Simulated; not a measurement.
# Ca2Ti2N4, PBEsol: a self-consistent calculation at fixed positions

Program: an electronic-structure code (development build), plane waves with its own PAW datasets. The cell is strained, with displaced atoms. It was generated, and needn't be a real material.

## Input

Lengths are in Å, energies in eV and positions fractional. Keys for the starting density, mixing and convergence are left out.

```yaml
crystal:
  lattice:
    - [3.988536, 0.020364, -0.070501]
    - [0.018694, 3.709967, -0.103409]
    - [-0.135092, -0.215849, 7.842992]
  atoms:
    - { symbol: Ca, position: [0.08583, 0.986389, 0.852139] }
    - { symbol: Ca, position: [0.587135, 0.515835, 0.155472] }
    - { symbol: Ti, position: [0.062395, 0.002329, 0.422466] }
    - { symbol: Ti, position: [0.57778, 0.484881, 0.589082] }
    - { symbol: "N", position: [0.588651, 0.005167, 0.469181] }
    - { symbol: "N", position: [0.079211, 0.497635, 0.530585] }
    - { symbol: "N", position: [0.102452, 0.99605, 0.162758] }
    - { symbol: "N", position: [0.62773, 0.500914, 0.845265] }
kpoints:
  mp_grid: { grid: [5, 5, 3], shift: [0.5, 0.5, 0.0] }
magnetization:
  spin_polarized: false
scf:
  occupations: { method: fermi_dirac, width: 0.0318 }
  lower_state_search: "off"
hamiltonian:
  pseudopotentials: { kind: paw }
  xc: pbesol
basis:
  ecutwfc: 420
```

## Result

- Free energy: -10060.1689 eV per cell, -1257.5211 eV per atom (its zero depends on the PAW datasets)
- Energy extrapolated to zero smearing: -10060.1689 eV per cell
- Valence electrons: 64
- k-points at the start of the run: 38
- Spin: not polarised

Electrons near each atom are the smooth valence density's integral over a sphere (radii in Å: Ca 1.40, Ti 1.40, N 1.02). The spheres may overlap, only waves up to 11 Å⁻¹ are summed, and the values aren't ionic charges.

| Atom | Electrons |
|---|---|
| Ca 1 | 8.46 |
| Ca 2 | 8.45 |
| Ti 3 | 11.69 |
| Ti 4 | 11.61 |
| N 5 | 4.95 |
| N 6 | 4.95 |
| N 7 | 4.66 |
| N 8 | 4.68 |

Long-wave Fourier components of the smooth valence density, as its integral over the cell times exp(-iG·r), in electrons:

| h k l | d, Å | Re | Im |
|---|---|---|---|
| 0 0 1 | 7.830 | -12.7 | 0.29 |
| 1 0 0 | 3.987 | 0.98 | 1.54 |
| 0 0 2 | 3.915 | 8.26 | -0.23 |
| 0 1 0 | 3.706 | 0.04 | 0.22 |
| 1 0 -1 | 3.603 | 1.45 | 1.74 |
| 1 0 1 | 3.504 | -2.10 | -2.54 |
| 0 1 -1 | 3.423 | -0.71 | 7.53 |
| 0 1 1 | 3.280 | 0.24 | -4.05 |
| 1 0 -2 | 2.843 | -4.06 | -13.0 |
| 0 1 -2 | 2.768 | 1.41 | -19.1 |
| 1 0 2 | 2.746 | 6.07 | 12.4 |
| 1 1 0 | 2.726 | 20.4 | -11.4 |
| 1 -1 0 | 2.703 | 19.6 | -12.4 |
| 1 1 -1 | 2.627 | 2.49 | -4.18 |

This state isn't known to be the ground state.
